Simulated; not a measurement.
# F4Cl4Sn4Br, PBE: a self-consistent calculation at fixed positions

Program: an electronic-structure code (development build), plane waves with its own PAW datasets. The cell is a crystal's, with a point defect. It was generated, and needn't be a real material.

## Input

Lengths are in Å, energies in eV and positions fractional. Keys for the starting density, mixing and convergence are left out.

```yaml
crystal:
  lattice:
    - [6.468012, 0.046455, 0.058375]
    - [0.033101, 4.58591, -0.017245]
    - [0.096586, -0.040046, 10.565104]
  atoms:
    - { symbol: F, position: [0.368605, 0.241539, 0.524827] }
    - { symbol: F, position: [0.096659, 0.764673, 0.006733] }
    - { symbol: F, position: [0.883038, 0.222216, 0.974889] }
    - { symbol: F, position: [0.59598, 0.715764, 0.48959] }
    - { symbol: Cl, position: [0.435956, 0.243818, 0.890023] }
    - { symbol: Cl, position: [0.112968, 0.771409, 0.349413] }
    - { symbol: Cl, position: [0.888771, 0.273711, 0.653626] }
    - { symbol: Cl, position: [0.573126, 0.765177, 0.1362] }
    - { symbol: Sn, position: [0.199514, 0.256546, 0.070899] }
    - { symbol: Sn, position: [0.294644, 0.779098, 0.593126] }
    - { symbol: Sn, position: [0.693373, 0.204628, 0.422707] }
    - { symbol: Sn, position: [0.790912, 0.720946, 0.942295] }
    - { symbol: Br, position: [0.900268, 0.750643, 0.646533] }
kpoints:
  mp_grid: { grid: [3, 4, 2], shift: [0.5, 0.0, 0.0] }
magnetization:
  spin_polarized: false
scf:
  occupations: { method: fermi_dirac }
  lower_state_search: "off"
hamiltonian:
  pseudopotentials: { kind: paw }
  xc: pbe
basis:
  ecutwfc: 420
```

## Result

- Free energy: -34435.9665 eV per cell, -2648.9205 eV per atom (its zero depends on the PAW datasets)
- Energy extrapolated to zero smearing: -34435.9129 eV per cell
- Valence electrons: 119
- k-points at the start of the run: 14
- Spin: not polarised

Electrons near each atom are the smooth valence density's integral over a sphere (radii in Å: F 0.96, Cl 1.28, Sn 1.40, Br 1.40). The spheres may overlap, only waves up to 11 Å⁻¹ are summed, and the values aren't ionic charges.

| Atom | Electrons |
|---|---|
| F 1 | 6.66 |
| F 2 | 6.70 |
| F 3 | 6.68 |
| F 4 | 6.69 |
| Cl 5 | 6.23 |
| Cl 6 | 6.14 |
| Cl 7 | 6.39 |
| Cl 8 | 6.21 |
| Sn 9 | 11.98 |
| Sn 10 | 12.03 |
| Sn 11 | 11.84 |
| Sn 12 | 12.10 |
| Br 13 | 6.41 |

Long-wave Fourier components of the smooth valence density, as its integral over the cell times exp(-iG·r), in electrons:

| h k l | d, Å | Re | Im |
|---|---|---|---|
| 0 0 1 | 10.564 | -0.50 | 5.93 |
| 1 0 0 | 6.467 | 2.54 | 2.95 |
| 1 0 1 | 5.561 | 14.1 | 3.90 |
| 1 0 -1 | 5.471 | 19.4 | -3.52 |
| 0 0 2 | 5.282 | 46.4 | -6.84 |
| 0 1 0 | 4.585 | 3.85 | 5.04 |
| 0 1 -1 | 4.218 | 0.99 | -0.92 |
| 0 1 1 | 4.194 | -7.01 | -4.60 |
| 1 0 2 | 4.128 | -23.9 | -1.71 |
| 1 0 -2 | 4.055 | 18.8 | 3.67 |
| 1 1 0 | 3.766 | -1.68 | 1.36 |
| 1 -1 0 | 3.715 | 0.86 | -4.72 |
| 1 1 1 | 3.552 | -18.5 | -1.47 |
| 1 1 -1 | 3.543 | -20.4 | -0.98 |

This state isn't known to be the ground state.
